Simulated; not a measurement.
# PtCoF6, r2SCAN +U: a self-consistent calculation at fixed positions

Program: an electronic-structure code (development build), plane waves with its own PAW datasets. The cell matches entry 1536613 of the Crystallography Open Database, at 0.986 times its volume per atom.

## Input

Lengths are in Å, energies in eV and positions fractional. Keys for the starting density, mixing and convergence are left out.

```yaml
crystal:
  lattice:
    - [2.48794492, 1.43641997, 4.58113259]
    - [-2.48794492, 1.43641997, 4.58113259]
    - [0.0, -2.87282999, 4.58113259]
  atoms:
    - { symbol: Pt, position: [0.0, 0.0, 0.0] }
    - { symbol: Co, position: [0.5, 0.5, 0.5] }
    - { symbol: F, position: [0.236, 0.64, 0.875] }
    - { symbol: F, position: [0.875, 0.236, 0.64] }
    - { symbol: F, position: [0.64, 0.875, 0.236] }
    - { symbol: F, position: [0.764, 0.36, 0.125] }
    - { symbol: F, position: [0.125, 0.764, 0.36] }
    - { symbol: F, position: [0.36, 0.125, 0.764] }
kpoints:
  mp_grid: { grid: [5, 5, 5], shift: [0.5, 0.5, 0.5] }
magnetization:
  spin_polarized: true
scf:
  occupations: { method: fermi_dirac }
hamiltonian:
  pseudopotentials: { kind: paw }
  xc: r2scan
  hubbard: { projectors: atomic, sites: [{ species: Co, l: d, u_eff: 2.54 }] }
basis:
  ecutwfc: 500
```

## Result

- Free energy: -22523.1979 eV per cell, -2815.3997 eV per atom (its zero depends on the PAW datasets)
- Energy extrapolated to zero smearing: -22523.1979 eV per cell
- Valence electrons: 77
- k-points at the start of the run: 23
- Spin: collinear
- Total spin moment of the cell: about 3.0 μB

Electrons near each atom are the smooth valence density's integral over a sphere (radii in Å: Pt 1.40, Co 1.39, F 0.96). The spheres may overlap, only waves up to 11 Å⁻¹ are summed, and the values aren't ionic charges. The spin moments are the program's own, from other spheres that don't overlap.

| Atom | Electrons | Spin moment, μB |
|---|---|---|
| Pt 1 | 18.12 | 0.03 |
| Co 2 | 16.67 | 2.61 |
| F 3 | 6.81 | 0.02 |
| F 4 | 6.81 | 0.02 |
| F 5 | 6.81 | 0.02 |
| F 6 | 6.81 | 0.02 |
| F 7 | 6.81 | 0.02 |
| F 8 | 6.81 | 0.02 |

Eigenvalues of the Hubbard occupation matrices (spin up; spin down):

- Co 2 3d: 0.99 0.99 1.00 1.00 1.00; 0.06 0.14 0.14 0.99 0.99

Long-wave Fourier components of the smooth valence density, as its integral over the cell times exp(-iG·r), in electrons:

| h k l | d, Å | Re | Im |
|---|---|---|---|
| 1 1 1 | 4.581 | -0.31 | 0.00 |
| 0 0 1 | 4.112 | 1.13 | 0.00 |
| 0 1 0 | 4.112 | 1.13 | 0.00 |
| 1 0 0 | 4.112 | 1.13 | 0.00 |
| 0 1 1 | 3.651 | 31.3 | 0.00 |
| 1 0 1 | 3.651 | 31.3 | 0.00 |
| 1 1 0 | 3.651 | 31.3 | 0.00 |
| 1 1 2 | 2.687 | 16.3 | 0.00 |
| 1 2 1 | 2.687 | 16.3 | 0.00 |
| 2 1 1 | 2.687 | 16.3 | 0.00 |
| 0 1 -1 | 2.488 | 6.62 | 0.00 |
| 1 0 -1 | 2.488 | 6.62 | 0.00 |
| 1 -1 0 | 2.488 | 6.62 | 0.00 |
| 1 2 2 | 2.317 | -4.09 | 0.00 |

This state isn't known to be the ground state.
